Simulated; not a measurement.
# ZnAl2Se4, PBEsol: a self-consistent calculation at fixed positions

Program: an electronic-structure code (development build), plane waves with its own PAW datasets. The cell is strained, with displaced atoms. It was generated, and needn't be a real material.

## Input

Lengths are in Å, energies in eV and positions fractional. Keys for the starting density, mixing and convergence are left out.

```yaml
crystal:
  lattice:
    - [-0.000813, 5.567797, 0.002131]
    - [5.571596, -0.000813, -0.002012]
    - [2.787384, 2.781381, -5.52402]
  atoms:
    - { symbol: Zn, position: [0.005306, 0.981433, 0.010123] }
    - { symbol: Al, position: [0.754173, 0.249213, 0.491913] }
    - { symbol: Se, position: [0.392579, 0.395433, 0.742969] }
    - { symbol: Se, position: [0.59595, 0.105835, 0.281998] }
    - { symbol: Se, position: [0.870354, 0.870188, 0.747123] }
    - { symbol: Se, position: [0.148096, 0.613186, 0.272988] }
    - { symbol: Al, position: [0.496703, 0.503331, 0.002051] }
kpoints:
  mp_grid: { grid: [4, 4, 3], shift: [0.0, 0.5, 0.5] }
magnetization:
  spin_polarized: false
scf:
  occupations: { method: methfessel_paxton, width: 0.0698 }
  lower_state_search: "off"
hamiltonian:
  pseudopotentials: { kind: paw }
  xc: pbesol
basis:
  ecutwfc: 420
```

## Result

- Free energy: -26032.1857 eV per cell, -3718.8837 eV per atom (its zero depends on the PAW datasets)
- Energy extrapolated to zero smearing: -26032.1857 eV per cell
- Valence electrons: 82
- k-points at the start of the run: 24
- Spin: not polarised

Electrons near each atom are the smooth valence density's integral over a sphere (radii in Å: Zn 1.40, Al 1.40, Se 1.40). The spheres may overlap, only waves up to 11 Å⁻¹ are summed, and the values aren't ionic charges.

| Atom | Electrons |
|---|---|
| Zn 1 | 11.19 |
| Al 2 | 2.24 |
| Se 3 | 15.13 |
| Se 4 | 15.11 |
| Se 5 | 15.15 |
| Se 6 | 15.13 |
| Al 7 | 2.31 |

Long-wave Fourier components of the smooth valence density, as its integral over the cell times exp(-iG·r), in electrons:

| h k l | d, Å | Re | Im |
|---|---|---|---|
| 0 0 1 | 5.524 | 4.79 | -0.33 |
| 0 1 1 | 4.976 | 7.20 | 0.93 |
| 1 0 0 | 4.974 | 4.33 | -0.68 |
| 0 1 0 | 4.973 | 7.59 | 1.81 |
| 1 0 1 | 4.971 | 5.40 | -0.61 |
| 1 -1 0 | 3.939 | 9.61 | 0.84 |
| 1 1 1 | 3.938 | 9.32 | 0.19 |
| 1 -1 -1 | 3.209 | 11.4 | -45.8 |
| 1 1 0 | 3.207 | 9.29 | 45.4 |
| 1 1 2 | 3.207 | 4.10 | -45.0 |
| 1 -1 1 | 3.205 | 14.4 | 42.8 |
| 0 1 2 | 3.073 | 9.63 | -0.85 |
| 1 0 -1 | 3.073 | 12.9 | -1.29 |
| 0 1 -1 | 3.071 | 8.49 | 3.80 |

This state isn't known to be the ground state.
